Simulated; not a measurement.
# EuSn2Ag2, PBE +U: a self-consistent calculation at fixed positions

Program: an electronic-structure code (development build), plane waves with its own PAW datasets. The cell is a known structure type with other elements put in, then strained and with its atoms displaced. It was generated, and needn't be a real material.

## Input

Lengths are in Å, energies in eV and positions fractional. Keys for the starting density, mixing and convergence are left out.

```yaml
crystal:
  lattice:
    - [-0.067836, 4.451057, -0.020713]
    - [4.704878, -0.067836, 0.032976]
    - [2.277107, 2.217623, -5.994191]
  atoms:
    - { symbol: Eu, position: [0.006546, 0.025228, 0.997548] }
    - { symbol: Sn, position: [0.397019, 0.372584, 0.228005] }
    - { symbol: Sn, position: [0.616643, 0.622177, 0.757192] }
    - { symbol: Ag, position: [0.763381, 0.256133, 0.499784] }
    - { symbol: Ag, position: [0.251079, 0.747545, 0.512134] }
kpoints:
  mp_grid: { grid: [4, 4, 3], shift: [0.0, 0.0, 0.0] }
magnetization:
  spin_polarized: true
scf:
  occupations: { method: methfessel_paxton, width: 0.0287 }
hamiltonian:
  pseudopotentials: { kind: paw }
  xc: pbe
  hubbard:
    projectors: all-electron-ortho-atomic
    sites: [{ species: Eu, l: f, u_eff: 7.09 }]
basis:
  ecutwfc: 420
```

## Result

- Free energy: -35997.2902 eV per cell, -7199.4580 eV per atom (its zero depends on the PAW datasets)
- Energy extrapolated to zero smearing: -35997.2902 eV per cell
- Valence electrons: 83
- k-points at the start of the run: 26
- Spin: collinear
- Total spin moment of the cell: about 7.2 μB

Electrons near each atom are the smooth valence density's integral over a sphere (radii in Å: Eu 1.40, Sn 1.40, Ag 1.40). The spheres may overlap, only waves up to 11 Å⁻¹ are summed, and the values aren't ionic charges. The spin moments are the program's own, from other spheres that don't overlap.

| Atom | Electrons | Spin moment, μB |
|---|---|---|
| Eu 1 | 14.82 | 6.99 |
| Sn 2 | 12.33 | 0.01 |
| Sn 3 | 12.38 | 0.01 |
| Ag 4 | 18.10 | 0.00 |
| Ag 5 | 18.12 | 0.01 |

Eigenvalues of the Hubbard occupation matrices (spin up; spin down):

- Eu 1 4f: 0.99 0.99 0.99 1.00 1.00 1.00 1.00; 0.00 0.00 0.00 0.00 0.00 0.00 0.00

Long-wave Fourier components of the smooth valence density, as its integral over the cell times exp(-iG·r), in electrons:

| h k l | d, Å | Re | Im |
|---|---|---|---|
| 0 0 1 | 6.000 | -17.4 | 1.59 |
| 0 1 0 | 4.399 | -3.36 | -2.24 |
| 0 1 1 | 4.358 | -4.07 | -2.80 |
| 1 0 1 | 4.184 | -2.22 | -0.37 |
| 1 0 0 | 4.160 | -2.41 | 0.12 |
| 1 -1 0 | 3.281 | 1.02 | 1.11 |
| 1 1 1 | 3.186 | 0.96 | 0.95 |
| 0 1 -1 | 3.068 | 22.1 | -2.01 |
| 0 1 2 | 3.026 | 20.3 | -0.36 |
| 0 0 2 | 3.000 | 18.8 | -3.08 |
| 1 0 2 | 2.987 | 19.1 | 0.54 |
| 1 0 -1 | 2.962 | 16.7 | -1.34 |
| 1 -1 1 | 2.898 | 33.9 | -0.49 |
| 1 -1 -1 | 2.860 | 36.5 | 0.73 |

This state isn't known to be the ground state.
